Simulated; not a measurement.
# Ba4Cu6Br4O8, a composed functional: a self-consistent calculation at fixed positions

Program: an electronic-structure code (development build), plane waves with its own PAW datasets. The cell is strained, with displaced atoms. It was generated, and needn't be a real material.

## Input

Lengths are in Å, energies in eV and positions fractional. Keys for the starting density, mixing and convergence are left out.

```yaml
crystal:
  lattice:
    - [-2.771951, 2.852113, 7.419299]
    - [5.674687, -0.011697, 0.054217]
    - [-0.023395, 11.318117, 0.025472]
  atoms:
    - { symbol: Ba, position: [0.740593, 0.408337, 0.310724] }
    - { symbol: Ba, position: [0.738719, 0.397919, 0.844355] }
    - { symbol: Ba, position: [0.273611, 0.644361, 0.176883] }
    - { symbol: Ba, position: [0.236691, 0.614087, 0.695441] }
    - { symbol: Cu, position: [0.993415, 0.983551, 0.257447], spin: 1.0 }
    - { symbol: Cu, position: [0.011249, 0.983818, 0.75035], spin: 1.0 }
    - { symbol: Cu, position: [0.998656, 0.500226, 0.006972], spin: 1.0 }
    - { symbol: Cu, position: [0.001412, 0.510607, 0.496216], spin: 1.0 }
    - { symbol: Cu, position: [0.994969, 0.972611, 0.010553], spin: 1.0 }
    - { symbol: Cu, position: [0.021571, 0.006499, 0.509326], spin: 1.0 }
    - { symbol: Br, position: [0.508221, 0.212133, 0.612106] }
    - { symbol: Br, position: [0.484479, 0.209879, 0.137214] }
    - { symbol: Br, position: [0.526585, 0.791879, 0.857257] }
    - { symbol: Br, position: [0.540926, 0.771825, 0.367565] }
    - { symbol: O, position: [0.002216, 0.26719, 0.122623] }
    - { symbol: O, position: [0.028161, 0.250602, 0.604433] }
    - { symbol: O, position: [0.978409, 0.737135, 0.12295] }
    - { symbol: O, position: [0.014183, 0.741046, 0.62135] }
    - { symbol: O, position: [0.987782, 0.748909, 0.38659] }
    - { symbol: O, position: [0.975796, 0.746563, 0.865722] }
    - { symbol: O, position: [0.996509, 0.244308, 0.382592] }
    - { symbol: O, position: [0.000533, 0.237223, 0.869425] }
kpoints:
  mp_grid: { grid: [3, 4, 2], shift: [0.5, 0.0, 0.0] }
magnetization:
  spin_polarized: true
scf:
  occupations: { method: fermi_dirac, width: 0.033 }
hamiltonian:
  pseudopotentials: { kind: paw }
  xc: { exchange: r2scan, correlation: pbesol }
basis:
  ecutwfc: 500
```

## Result

- Free energy: -79483.4035 eV per cell, -3612.8820 eV per atom (its zero depends on the PAW datasets)
- Energy extrapolated to zero smearing: -79483.3991 eV per cell
- Valence electrons: 230
- k-points at the start of the run: 14
- Spin: collinear

Electrons near each atom are the smooth valence density's integral over a sphere (radii in Å: Ba 1.40, Cu 1.40, Br 1.40, O 0.95). The spheres may overlap, only waves up to 11 Å⁻¹ are summed, and the values aren't ionic charges. The spin moments are the program's own, from other spheres that don't overlap.

| Atom | Electrons | Spin moment, μB |
|---|---|---|
| Ba 1 | 7.38 | 0.00 |
| Ba 2 | 7.40 | 0.00 |
| Ba 3 | 7.31 | 0.00 |
| Ba 4 | 7.37 | 0.00 |
| Cu 5 | 18.50 | -0.45 |
| Cu 6 | 19.10 | -0.51 |
| Cu 7 | 18.84 | 0.48 |
| Cu 8 | 18.93 | 0.51 |
| Cu 9 | 18.80 | 0.62 |
| Cu 10 | 19.18 | -0.52 |
| Br 11 | 6.13 | 0.00 |
| Br 12 | 6.18 | 0.00 |
| Br 13 | 6.15 | 0.00 |
| Br 14 | 6.15 | 0.00 |
| O 15 | 5.65 | 0.17 |
| O 16 | 5.73 | -0.05 |
| O 17 | 5.78 | 0.11 |
| O 18 | 5.73 | -0.06 |
| O 19 | 5.71 | -0.05 |
| O 20 | 5.78 | 0.05 |
| O 21 | 5.64 | -0.09 |
| O 22 | 5.66 | 0.06 |

Long-wave Fourier components of the smooth valence density, as its integral over the cell times exp(-iG·r), in electrons:

| h k l | d, Å | Re | Im |
|---|---|---|---|
| 0 0 1 | 10.563 | -0.79 | -1.89 |
| 1 0 1 | 7.476 | 2.47 | 5.55 |
| 1 0 0 | 7.439 | 128 | 0.69 |
| 0 1 0 | 5.336 | 17.5 | 8.89 |
| 1 0 2 | 5.297 | 13.1 | -3.04 |
| 0 0 2 | 5.281 | 18.0 | -1.89 |
| 1 -1 0 | 5.268 | 16.8 | -10.7 |
| 1 0 -1 | 5.258 | -5.80 | 3.95 |
| 0 1 1 | 5.008 | -2.65 | 4.54 |
| 1 -1 1 | 4.996 | -1.31 | -0.19 |
| 0 1 -1 | 4.550 | -1.54 | 1.08 |
| 1 -1 -1 | 4.475 | -2.75 | -0.27 |
| 1 -1 2 | 4.015 | -29.2 | 1.22 |
| 0 1 2 | 3.998 | -29.1 | -6.80 |

This state isn't known to be the ground state.
